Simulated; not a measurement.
# Bi2O4BrEr, r2SCAN: a self-consistent calculation at fixed positions

Program: an electronic-structure code (development build), plane waves with its own PAW datasets. The cell is strained, with displaced atoms. It was generated, and needn't be a real material.

## Input

Lengths are in Å, energies in eV and positions fractional. Keys for the starting density, mixing and convergence are left out.

```yaml
crystal:
  lattice:
    - [3.787943, -0.071528, 0.064838]
    - [-0.071528, 3.911336, 0.002231]
    - [0.153569, 0.005285, 8.838939]
  atoms:
    - { symbol: Bi, position: [0.509197, 0.475437, 0.715371] }
    - { symbol: Bi, position: [0.503847, 0.512546, 0.273102] }
    - { symbol: O, position: [0.480745, 0.014981, 0.836134] }
    - { symbol: O, position: [0.98248, 0.481073, 0.851226] }
    - { symbol: O, position: [0.516611, 0.003574, 0.143058] }
    - { symbol: O, position: [0.99788, 0.462891, 0.154193] }
    - { symbol: Br, position: [0.997907, 0.00712, 0.503865] }
    - { symbol: Er, position: [0.010753, 0.031817, 0.004151] }
kpoints:
  mp_grid: { grid: [5, 5, 2], shift: [0.5, 0.0, 0.0] }
magnetization:
  spin_polarized: false
scf:
  occupations: { method: fermi_dirac }
  lower_state_search: standard
hamiltonian:
  pseudopotentials: { kind: paw }
  xc: r2scan
basis:
  ecutwfc: 500
```

## Result

- Free energy: -41991.0823 eV per cell, -5248.8853 eV per atom (its zero depends on the PAW datasets)
- Energy extrapolated to zero smearing: -41990.8971 eV per cell
- Valence electrons: 83
- k-points at the start of the run: 26
- Spin: not polarised

Electrons near each atom are the smooth valence density's integral over a sphere (radii in Å: Bi 1.40, O 0.95, Br 1.40, Er 1.40). The spheres may overlap, only waves up to 11 Å⁻¹ are summed, and the values aren't ionic charges.

| Atom | Electrons |
|---|---|
| Bi 1 | 12.77 |
| Bi 2 | 12.75 |
| O 3 | 5.74 |
| O 4 | 5.73 |
| O 5 | 5.75 |
| O 6 | 5.79 |
| Br 7 | 6.14 |
| Er 8 | 20.11 |

Long-wave Fourier components of the smooth valence density, as its integral over the cell times exp(-iG·r), in electrons:

| h k l | d, Å | Re | Im |
|---|---|---|---|
| 0 0 1 | 8.835 | 22.8 | -0.19 |
| 0 0 2 | 4.418 | -4.78 | -2.91 |
| 0 1 0 | 3.909 | 1.33 | -6.63 |
| 1 0 0 | 3.784 | 1.40 | 0.25 |
| 0 1 1 | 3.578 | 17.1 | -3.88 |
| 0 1 -1 | 3.572 | 13.5 | -4.38 |
| 1 0 1 | 3.523 | 15.9 | -1.57 |
| 1 0 -1 | 3.436 | 15.3 | -0.18 |
| 0 0 3 | 2.945 | 2.34 | -1.29 |
| 0 1 2 | 2.931 | 29.6 | -2.18 |
| 0 1 -2 | 2.925 | 31.5 | -1.26 |
| 1 0 2 | 2.924 | 31.9 | -0.84 |
| 1 0 -2 | 2.826 | 29.7 | -2.08 |
| 1 -1 0 | 2.771 | 13.2 | 1.29 |

This state isn't known to be the ground state.
